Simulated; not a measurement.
# KCd4P3, a composed functional: a self-consistent calculation at fixed positions

Program: an electronic-structure code (development build), plane waves with its own PAW datasets. The cell is a known structure type with other elements put in, at an estimated volume, with no exact symmetry. It was generated, and needn't be a real material.

## Input

Lengths are in Å, energies in eV and positions fractional. Keys for the starting density, mixing and convergence are left out.

```yaml
crystal:
  lattice:
    - [4.15581402, -0.02198939, 0.06420209]
    - [-2.09695095, 3.57922433, 0.02187304]
    - [-1.91032706, 1.36924576, 11.65473669]
  atoms:
    - { symbol: K, position: [0.546708, 0.536416, 0.498775] }
    - { symbol: Cd, position: [0.092607, 0.899142, 0.266421] }
    - { symbol: Cd, position: [0.899279, 0.130265, 0.729434] }
    - { symbol: Cd, position: [0.322257, 0.707412, 0.906069] }
    - { symbol: Cd, position: [0.723491, 0.310105, 0.096537] }
    - { symbol: P, position: [0.228114, 0.793422, 0.672674] }
    - { symbol: P, position: [0.780047, 0.252864, 0.300328] }
    - { symbol: P, position: [0.976669, 0.979835, 0.999029] }
kpoints:
  mp_grid: { grid: [5, 5, 2], shift: [0.0, 0.5, 0.0] }
magnetization:
  spin_polarized: false
scf:
  occupations: { method: fermi_dirac }
  lower_state_search: "off"
hamiltonian:
  pseudopotentials: { kind: paw }
  xc:
    exchange: { pbe: { weight: 1.0, kappa: 0.83, mu: 0.2624 } }
    correlation: lyp
basis:
  ecutwfc: 420
```

## Result

- Free energy: -36984.8332 eV per cell, -4623.1042 eV per atom (its zero depends on the PAW datasets)
- Energy extrapolated to zero smearing: -36984.8296 eV per cell
- Valence electrons: 104
- k-points at the start of the run: 26
- Spin: not polarised

Electrons near each atom are the smooth valence density's integral over a sphere (radii in Å: K 1.40, Cd 1.40, P 1.39). The spheres may overlap, only waves up to 11 Å⁻¹ are summed, and the values aren't ionic charges.

| Atom | Electrons |
|---|---|
| K 1 | 7.90 |
| Cd 2 | 19.06 |
| Cd 3 | 18.97 |
| Cd 4 | 18.83 |
| Cd 5 | 18.96 |
| P 6 | 4.70 |
| P 7 | 4.90 |
| P 8 | 4.69 |

Long-wave Fourier components of the smooth valence density, as its integral over the cell times exp(-iG·r), in electrons:

| h k l | d, Å | Re | Im |
|---|---|---|---|
| 0 0 1 | 11.661 | 20.0 | -0.65 |
| 0 0 2 | 5.830 | -15.7 | -1.90 |
| 0 0 3 | 3.887 | 5.69 | 1.85 |
| 1 -1 -1 | 3.584 | 15.3 | 4.21 |
| 1 0 0 | 3.569 | 13.2 | 3.98 |
| 1 -1 0 | 3.541 | -13.4 | 2.05 |
| 0 1 0 | 3.538 | 10.2 | 0.01 |
| 0 1 1 | 3.516 | -3.36 | -0.49 |
| 1 0 -1 | 3.472 | -5.99 | 2.49 |
| 1 0 1 | 3.356 | 0.60 | -2.95 |
| 1 -1 -2 | 3.322 | 6.15 | -2.33 |
| 0 1 -1 | 3.269 | -2.13 | -0.01 |
| 1 -1 1 | 3.222 | -56.2 | 0.01 |
| 0 1 2 | 3.217 | -53.2 | 5.18 |

This state isn't known to be the ground state.
